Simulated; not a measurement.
# La2O2I2, PBE: a self-consistent calculation at fixed positions

Program: an electronic-structure code (development build), plane waves with its own PAW datasets. The cell is a slab in vacuum. It was generated, and needn't be a real material.

## Input

Lengths are in Å, energies in eV and positions fractional. Keys for the starting density, mixing and convergence are left out.

```yaml
crystal:
  lattice:
    - [4.206439, 0.0, 0.0]
    - [-0.133408, 9.209528, 0.0]
    - [0.0, 0.0, 17.018654]
  atoms:
    - { symbol: La, position: [0.459836, 0.185065, 0.066447] }
    - { symbol: La, position: [0.04061, 0.848243, 0.166683] }
    - { symbol: O, position: [0.017806, 0.00394, 0.058191] }
    - { symbol: O, position: [0.463189, 0.979153, 0.181098] }
    - { symbol: I, position: [0.578016, 0.679199, 0.039091] }
    - { symbol: I, position: [0.041555, 0.349771, 0.175543] }
kpoints:
  mp_grid: { grid: [4, 2, 1], shift: [0.5, 0.0, 0.0] }
magnetization:
  spin_polarized: false
scf:
  occupations: { method: fermi_dirac }
  lower_state_search: "off"
hamiltonian:
  pseudopotentials: { kind: paw }
  xc: pbe
basis:
  ecutwfc: 420
```

## Result

- Free energy: -28667.8731 eV per cell, -4777.9789 eV per atom (its zero depends on the PAW datasets)
- Energy extrapolated to zero smearing: -28667.8729 eV per cell
- Valence electrons: 68
- k-points at the start of the run: 4
- Spin: not polarised

Electrons near each atom are the smooth valence density's integral over a sphere (radii in Å: La 1.40, O 0.95, I 1.40). The spheres may overlap, only waves up to 11 Å⁻¹ are summed, and the values aren't ionic charges.

| Atom | Electrons |
|---|---|
| La 1 | 8.09 |
| La 2 | 8.29 |
| O 3 | 5.52 |
| O 4 | 5.58 |
| I 5 | 15.10 |
| I 6 | 15.14 |

Long-wave Fourier components of the smooth valence density, as its integral over the cell times exp(-iG·r), in electrons:

| h k l | d, Å | Re | Im |
|---|---|---|---|
| 0 0 1 | 17.019 | 46.8 | -40.0 |
| 0 1 0 | 9.210 | 4.91 | 1.33 |
| 0 0 2 | 8.509 | 6.78 | -43.9 |
| 0 1 1 | 8.100 | -1.19 | 0.94 |
| 0 1 -1 | 8.100 | 7.68 | 8.36 |
| 0 1 2 | 6.250 | -2.84 | 5.69 |
| 0 1 -2 | 6.250 | 2.54 | 15.2 |
| 0 0 3 | 5.673 | -12.0 | -18.6 |
| 0 1 3 | 4.830 | 1.34 | 8.34 |
| 0 1 -3 | 4.830 | -6.21 | 15.1 |
| 0 2 0 | 4.605 | -8.26 | 4.90 |
| 0 2 1 | 4.445 | 5.69 | -2.68 |
| 0 2 -1 | 4.445 | -20.8 | -7.73 |
| 0 0 4 | 4.255 | -0.97 | 0.67 |

This state isn't known to be the ground state.
